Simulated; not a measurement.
# BiRb2NaF6, r2SCAN: a self-consistent calculation at fixed positions

Program: an electronic-structure code (development build), plane waves with its own PAW datasets. The cell is strained, with displaced atoms. It was generated, and needn't be a real material.

## Input

Lengths are in Å, energies in eV and positions fractional. Keys for the starting density, mixing and convergence are left out.

```yaml
crystal:
  lattice:
    - [-0.080486, 4.349829, 4.5709]
    - [4.50449, -0.024076, 4.514489]
    - [4.55231, 4.341238, -0.071896]
  atoms:
    - { symbol: Bi, position: [0.052393, 0.97327, 0.027672] }
    - { symbol: Rb, position: [0.212788, 0.236135, 0.266414] }
    - { symbol: Rb, position: [0.74737, 0.798299, 0.747868] }
    - { symbol: Na, position: [0.530689, 0.46308, 0.524407] }
    - { symbol: F, position: [0.773416, 0.288609, 0.249393] }
    - { symbol: F, position: [0.255142, 0.788449, 0.182669] }
    - { symbol: F, position: [0.268886, 0.759519, 0.708097] }
    - { symbol: F, position: [0.785899, 0.248673, 0.757403] }
    - { symbol: F, position: [0.280999, 0.176147, 0.780159] }
    - { symbol: F, position: [0.795322, 0.747659, 0.248292] }
kpoints:
  mp_grid: { grid: [4, 4, 4], shift: [0.0, 0.5, 0.0] }
magnetization:
  spin_polarized: false
scf:
  occupations: { method: fermi_dirac }
  lower_state_search: "off"
hamiltonian:
  pseudopotentials: { kind: paw }
  xc: r2scan
basis:
  ecutwfc: 500
```

## Result

- Free energy: -25317.7172 eV per cell, -2531.7717 eV per atom (its zero depends on the PAW datasets)
- Energy extrapolated to zero smearing: -25317.7172 eV per cell
- Valence electrons: 84
- k-points at the start of the run: 32
- Spin: not polarised

Electrons near each atom are the smooth valence density's integral over a sphere (radii in Å: Bi 1.40, Rb 1.40, Na 1.40, F 0.96). The spheres may overlap, only waves up to 11 Å⁻¹ are summed, and the values aren't ionic charges.

| Atom | Electrons |
|---|---|
| Bi 1 | 14.35 |
| Rb 2 | 7.46 |
| Rb 3 | 7.46 |
| Na 4 | 8.51 |
| F 5 | 6.72 |
| F 6 | 7.23 |
| F 7 | 6.70 |
| F 8 | 6.74 |
| F 9 | 6.80 |
| F 10 | 6.73 |

Long-wave Fourier components of the smooth valence density, as its integral over the cell times exp(-iG·r), in electrons:

| h k l | d, Å | Re | Im |
|---|---|---|---|
| 1 0 0 | 5.247 | 6.69 | -1.93 |
| 0 0 1 | 5.234 | 5.40 | -0.34 |
| 0 1 0 | 5.165 | 9.46 | 0.30 |
| 1 1 1 | 5.128 | 1.68 | -2.27 |
| 1 1 0 | 4.577 | 19.0 | -8.38 |
| 0 1 1 | 4.567 | 19.1 | 5.38 |
| 1 0 1 | 4.357 | 17.3 | -13.2 |
| 1 0 -1 | 3.279 | 12.8 | 1.22 |
| 1 2 1 | 3.189 | 13.5 | -2.01 |
| 1 -1 0 | 3.164 | 9.60 | -9.85 |
| 0 1 -1 | 3.162 | 13.3 | 1.18 |
| 2 1 1 | 3.150 | 10.8 | -3.63 |
| 1 1 2 | 3.141 | 12.7 | -9.55 |
| 1 1 -1 | 2.769 | 2.00 | -2.40 |

This state isn't known to be the ground state.
